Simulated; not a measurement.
# Ti3Ge3, PBE: a self-consistent calculation at fixed positions

Program: an electronic-structure code (development build), plane waves with its own PAW datasets. The cell is a known structure type with other elements put in, at an estimated volume. It was generated, and needn't be a real material.

## Input

Lengths are in Å, energies in eV and positions fractional. Keys for the starting density, mixing and convergence are left out.

```yaml
crystal:
  lattice:
    - [5.79383, 0.0, 0.0]
    - [-2.896915, 5.017606, 0.0]
    - [0.0, 0.0, 3.245705]
  atoms:
    - { symbol: Ti, position: [0.0, 0.0, 0.0] }
    - { symbol: Ti, position: [0.33333, 0.66667, 0.5] }
    - { symbol: Ti, position: [0.66666, 0.33333, 0.5] }
    - { symbol: Ge, position: [0.5, 0.0, 0.0] }
    - { symbol: Ge, position: [0.5, 0.5, 0.0] }
    - { symbol: Ge, position: [0.0, 0.5, 0.0] }
kpoints:
  mp_grid: { grid: [4, 4, 6], shift: [0.0, 0.0, 0.5] }
magnetization:
  spin_polarized: false
scf:
  occupations: { method: methfessel_paxton, width: 0.0318 }
  lower_state_search: "off"
hamiltonian:
  pseudopotentials: { kind: paw }
  xc: pbe
basis:
  ecutwfc: 420
```

## Result

- Free energy: -20381.7909 eV per cell, -3396.9652 eV per atom (its zero depends on the PAW datasets)
- Energy extrapolated to zero smearing: -20381.7909 eV per cell
- Valence electrons: 78
- k-points at the start of the run: 12
- Spin: not polarised

Electrons near each atom are the smooth valence density's integral over a sphere (radii in Å: Ti 1.40, Ge 1.40). The spheres may overlap, only waves up to 11 Å⁻¹ are summed, and the values aren't ionic charges.

| Atom | Electrons |
|---|---|
| Ti 1 | 10.58 |
| Ti 2 | 11.76 |
| Ti 3 | 11.76 |
| Ge 4 | 13.66 |
| Ge 5 | 13.66 |
| Ge 6 | 13.66 |

Long-wave Fourier components of the smooth valence density, as its integral over the cell times exp(-iG·r), in electrons:

| h k l | d, Å | Re | Im |
|---|---|---|---|
| 0 1 0 | 5.018 | -12.2 | 0.00 |
| 1 0 0 | 5.018 | -12.2 | 0.00 |
| 1 -1 0 | 5.018 | -12.2 | 0.00 |
| 0 0 1 | 3.246 | 22.2 | 0.00 |
| 1 1 0 | 2.897 | 11.9 | 0.00 |
| 1 -2 0 | 2.897 | 11.9 | 0.00 |
| 2 -1 0 | 2.897 | 11.9 | 0.00 |
| 0 1 1 | 2.725 | 4.26 | 0.00 |
| 0 1 -1 | 2.725 | 4.26 | 0.00 |
| 1 0 1 | 2.725 | 4.26 | 0.00 |
| 1 0 -1 | 2.725 | 4.26 | 0.00 |
| 1 -1 1 | 2.725 | 4.26 | 0.00 |
| 1 -1 -1 | 2.725 | 4.26 | 0.00 |
| 0 2 0 | 2.509 | 26.0 | 0.00 |

This state isn't known to be the ground state.
